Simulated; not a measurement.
# OsCaBa2O6, PBE +U with spin-orbit coupling: a self-consistent calculation at fixed positions

Program: an electronic-structure code (development build), plane waves with its own PAW datasets. The cell is a known structure type with other elements put in, at an estimated volume. It was generated, and needn't be a real material.

## Input

Lengths are in Å, energies in eV and positions fractional. Keys for the starting density, mixing and convergence are left out.

```yaml
crystal:
  lattice:
    - [0.0, 4.1849929, 4.1849929]
    - [4.1849929, 0.0, 4.1849929]
    - [4.1849929, 4.1849929, 0.0]
  atoms:
    - { symbol: Os, position: [0.0, 0.0, 0.0] }
    - { symbol: Ca, position: [0.5, 0.5, 0.5] }
    - { symbol: Ba, position: [0.25, 0.25, 0.25] }
    - { symbol: Ba, position: [0.75, 0.75, 0.75] }
    - { symbol: O, position: [0.772401896, 0.227598104, 0.227598104] }
    - { symbol: O, position: [0.227598104, 0.772401896, 0.772401896] }
    - { symbol: O, position: [0.227598104, 0.772401896, 0.227598104] }
    - { symbol: O, position: [0.772401896, 0.227598104, 0.772401896] }
    - { symbol: O, position: [0.227598104, 0.227598104, 0.772401896] }
    - { symbol: O, position: [0.772401896, 0.772401896, 0.227598104] }
kpoints:
  mp_grid: { grid: [4, 4, 4], shift: [0.0, 0.0, 0.0] }
magnetization:
  noncollinear: true
  spin_orbit: true
scf:
  occupations: { method: fermi_dirac }
hamiltonian:
  pseudopotentials: { kind: paw_fr }
  xc: pbe
  hubbard:
    projectors: all-electron-ortho-atomic
    sites: [{ species: Os, l: d, u_eff: 2.58 }]
    double_counting: amf
basis:
  ecutwfc: 420
```

## Result

- Free energy: -28552.3834 eV per cell, -2855.2383 eV per atom (its zero depends on the PAW datasets)
- Energy extrapolated to zero smearing: -28552.2950 eV per cell
- Valence electrons: 82
- k-points at the start of the run: 8
- Spin: spinor wavefunctions, with every site's spin moment under 0.01 μB

Electrons near each atom are the smooth valence density's integral over a sphere (radii in Å: Os 1.40, Ca 1.40, Ba 1.40, O 0.95). The spheres may overlap, only waves up to 11 Å⁻¹ are summed, and the values aren't ionic charges.

| Atom | Electrons |
|---|---|
| Os 1 | 15.99 |
| Ca 2 | 8.80 |
| Ba 3 | 7.36 |
| Ba 4 | 7.36 |
| O 5 | 5.72 |
| O 6 | 5.72 |
| O 7 | 5.72 |
| O 8 | 5.72 |
| O 9 | 5.72 |
| O 10 | 5.72 |

Eigenvalues of the Hubbard occupation matrices (spin and orbital together):

- Os 1 5d: 0.44 0.44 0.45 0.45 0.45 0.45 0.75 0.75 0.75 0.75

Long-wave Fourier components of the smooth valence density, as its integral over the cell times exp(-iG·r), in electrons:

| h k l | d, Å | Re | Im |
|---|---|---|---|
| 0 0 1 | 4.832 | 9.22 | 0.00 |
| 0 1 0 | 4.832 | 9.22 | 0.00 |
| 1 0 0 | 4.832 | 9.22 | 0.00 |
| 1 1 1 | 4.832 | 9.22 | 0.00 |
| 0 1 1 | 4.185 | 18.5 | 0.00 |
| 1 0 1 | 4.185 | 18.5 | 0.00 |
| 1 1 0 | 4.185 | 18.5 | 0.00 |
| 0 1 -1 | 2.959 | 12.7 | 0.00 |
| 1 0 -1 | 2.959 | 12.7 | 0.00 |
| 1 1 2 | 2.959 | 12.7 | 0.00 |
| 1 2 1 | 2.959 | 12.7 | 0.00 |
| 1 -1 0 | 2.959 | 12.7 | 0.00 |
| 2 1 1 | 2.959 | 12.7 | 0.00 |
| 0 1 2 | 2.524 | 1.39 | 0.00 |

A later search on this cell and these settings reached a state 18 meV per atom lower, so the state above isn't the ground state.
